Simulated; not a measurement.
# LiTiO2, B3LYP: a self-consistent calculation at fixed positions

Program: an electronic-structure code (development build), plane waves with its own PAW datasets. The cell is a known structure type with other elements put in, at an estimated volume. It was generated, and needn't be a real material.

## Input

Lengths are in Å, energies in eV and positions fractional. Keys for the starting density, mixing and convergence are left out.

```yaml
crystal:
  lattice:
    - [1.457586, 2.524611, 0.0]
    - [-1.457586, 2.524611, 0.0]
    - [0.0, -1.683074, 4.850545]
  atoms:
    - { symbol: Li, position: [0.0, 0.0, 0.0] }
    - { symbol: Ti, position: [0.5, 0.5, 0.5], spin: 1.0 }
    - { symbol: O, position: [0.2397, 0.2397, 0.7191] }
    - { symbol: O, position: [0.7603, 0.7603, 0.2809] }
kpoints:
  mp_grid: { grid: [7, 7, 4], shift: [0, 0, 0] }
magnetization:
  spin_polarized: true
scf:
  occupations: { method: gaussian, width: 0.0165 }
hamiltonian:
  pseudopotentials: { kind: paw }
  xc: b3lyp
basis:
  ecutwfc: 420
```

## Result

- Free energy: -3855.0322 eV per cell, -963.7580 eV per atom (its zero depends on the PAW datasets)
- Energy extrapolated to zero smearing: -3855.0322 eV per cell
- Valence electrons: 27
- k-points at the start of the run: 60
- Spin: collinear
- Total spin moment of the cell: about 1.0 μB

Electrons near each atom are the smooth valence density's integral over a sphere (radii in Å: Li 1.40, Ti 1.40, O 0.95). The spheres may overlap, only waves up to 11 Å⁻¹ are summed, and the values aren't ionic charges. The spin moments are the program's own, from other spheres that don't overlap.

| Atom | Electrons | Spin moment, μB |
|---|---|---|
| Li 1 | 3.19 | 0.00 |
| Ti 2 | 12.04 | 0.66 |
| O 3 | 5.86 | 0.03 |
| O 4 | 5.86 | 0.03 |

Long-wave Fourier components of the smooth valence density, as its integral over the cell times exp(-iG·r), in electrons:

| h k l | d, Å | Re | Im |
|---|---|---|---|
| 0 0 1 | 4.851 | -9.26 | 0.00 |
| 1 0 0 | 2.487 | -4.06 | 0.00 |
| 0 1 0 | 2.487 | -4.06 | 0.00 |
| 1 1 -1 | 2.487 | -4.06 | 0.00 |
| 0 0 2 | 2.425 | 0.49 | 0.00 |
| 1 0 -1 | 2.385 | 0.09 | 0.00 |
| 0 1 -1 | 2.385 | 0.09 | 0.00 |
| 1 1 0 | 2.385 | 0.09 | 0.00 |
| 1 0 1 | 2.074 | 12.9 | 0.00 |
| 0 1 1 | 2.074 | 12.9 | 0.00 |
| 1 1 -2 | 2.074 | 12.9 | 0.00 |
| 0 1 -2 | 1.907 | -1.19 | 0.00 |
| 1 0 -2 | 1.907 | -1.19 | 0.00 |
| 1 1 1 | 1.907 | -1.19 | 0.00 |

This state isn't known to be the ground state. A hybrid can settle in a wrong state on a partly filled d or f shell, so these values are doubtful.
